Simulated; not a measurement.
# Li4Co2S8Sn2, r2SCAN: a self-consistent calculation at fixed positions

Program: an electronic-structure code (development build), plane waves with its own PAW datasets. The cell is a crystal's, with a point defect. It was generated, and needn't be a real material.

## Input

Lengths are in Å, energies in eV and positions fractional. Keys for the starting density, mixing and convergence are left out.

```yaml
crystal:
  lattice:
    - [6.305716, 0.134281, -0.045362]
    - [0.142224, 6.569224, 0.064436]
    - [-0.055134, 0.076191, 8.043168]
  atoms:
    - { symbol: Li, position: [0.288894, 0.162832, 0.452805] }
    - { symbol: Li, position: [0.801449, 0.845129, 0.953644] }
    - { symbol: Li, position: [0.31103, 0.634251, 0.210599] }
    - { symbol: Li, position: [0.79578, 0.327875, 0.702486] }
    - { symbol: Co, position: [0.797981, 0.341914, 0.209516] }
    - { symbol: Co, position: [0.301322, 0.659516, 0.726126] }
    - { symbol: S, position: [0.296275, 0.19545, 0.961884] }
    - { symbol: Sn, position: [0.80827, 0.825423, 0.452495] }
    - { symbol: S, position: [0.427125, 0.33036, 0.192745] }
    - { symbol: S, position: [0.924474, 0.680725, 0.702127] }
    - { symbol: S, position: [0.944959, 0.176937, 0.954757] }
    - { symbol: Sn, position: [0.406824, 0.820314, 0.460951] }
    - { symbol: S, position: [0.433834, 0.81661, 0.950463] }
    - { symbol: S, position: [0.90822, 0.171262, 0.460052] }
    - { symbol: S, position: [0.432122, 0.331809, 0.710478] }
    - { symbol: S, position: [0.921235, 0.647934, 0.20224] }
kpoints:
  mp_grid: { grid: [3, 3, 3], shift: [0.5, 0.5, 0.0] }
magnetization:
  spin_polarized: false
scf:
  occupations: { method: fermi_dirac }
  lower_state_search: "off"
hamiltonian:
  pseudopotentials: { kind: paw }
  xc: r2scan
basis:
  ecutwfc: 500
```

## Result

- Free energy: -30410.9019 eV per cell, -1900.6814 eV per atom (its zero depends on the PAW datasets)
- Energy extrapolated to zero smearing: -30410.6930 eV per cell
- Valence electrons: 122
- k-points at the start of the run: 14
- Spin: not polarised

Electrons near each atom are the smooth valence density's integral over a sphere (radii in Å: Li 1.40, Co 1.39, S 1.32, Sn 1.40). The spheres may overlap, only waves up to 11 Å⁻¹ are summed, and the values aren't ionic charges.

| Atom | Electrons |
|---|---|
| Li 1 | 2.92 |
| Li 2 | 2.91 |
| Li 3 | 3.17 |
| Li 4 | 3.00 |
| Co 5 | 16.48 |
| Co 6 | 16.59 |
| S 7 | 5.18 |
| Sn 8 | 12.54 |
| S 9 | 5.36 |
| S 10 | 5.42 |
| S 11 | 5.29 |
| Sn 12 | 12.45 |
| S 13 | 5.22 |
| S 14 | 5.40 |
| S 15 | 5.26 |
| S 16 | 5.41 |

Long-wave Fourier components of the smooth valence density, as its integral over the cell times exp(-iG·r), in electrons:

| h k l | d, Å | Re | Im |
|---|---|---|---|
| 0 0 1 | 8.041 | -12.3 | -3.25 |
| 0 1 0 | 6.564 | -8.26 | 12.4 |
| 1 0 0 | 6.301 | -3.32 | 2.79 |
| 0 1 1 | 5.135 | -25.2 | -20.7 |
| 0 1 -1 | 5.036 | 9.53 | -19.4 |
| 1 0 -1 | 4.995 | -22.8 | 5.66 |
| 1 0 1 | 4.925 | 28.2 | -9.29 |
| 1 1 0 | 4.647 | 14.5 | -6.88 |
| 1 -1 0 | 4.451 | -14.8 | 10.2 |
| 1 1 1 | 4.029 | -10.3 | 3.67 |
| 0 0 2 | 4.021 | -8.65 | -1.58 |
| 1 1 -1 | 4.018 | 13.7 | -8.02 |
| 1 -1 -1 | 3.934 | 10.3 | -9.25 |
| 1 -1 1 | 3.855 | -12.7 | -2.53 |

This state isn't known to be the ground state.
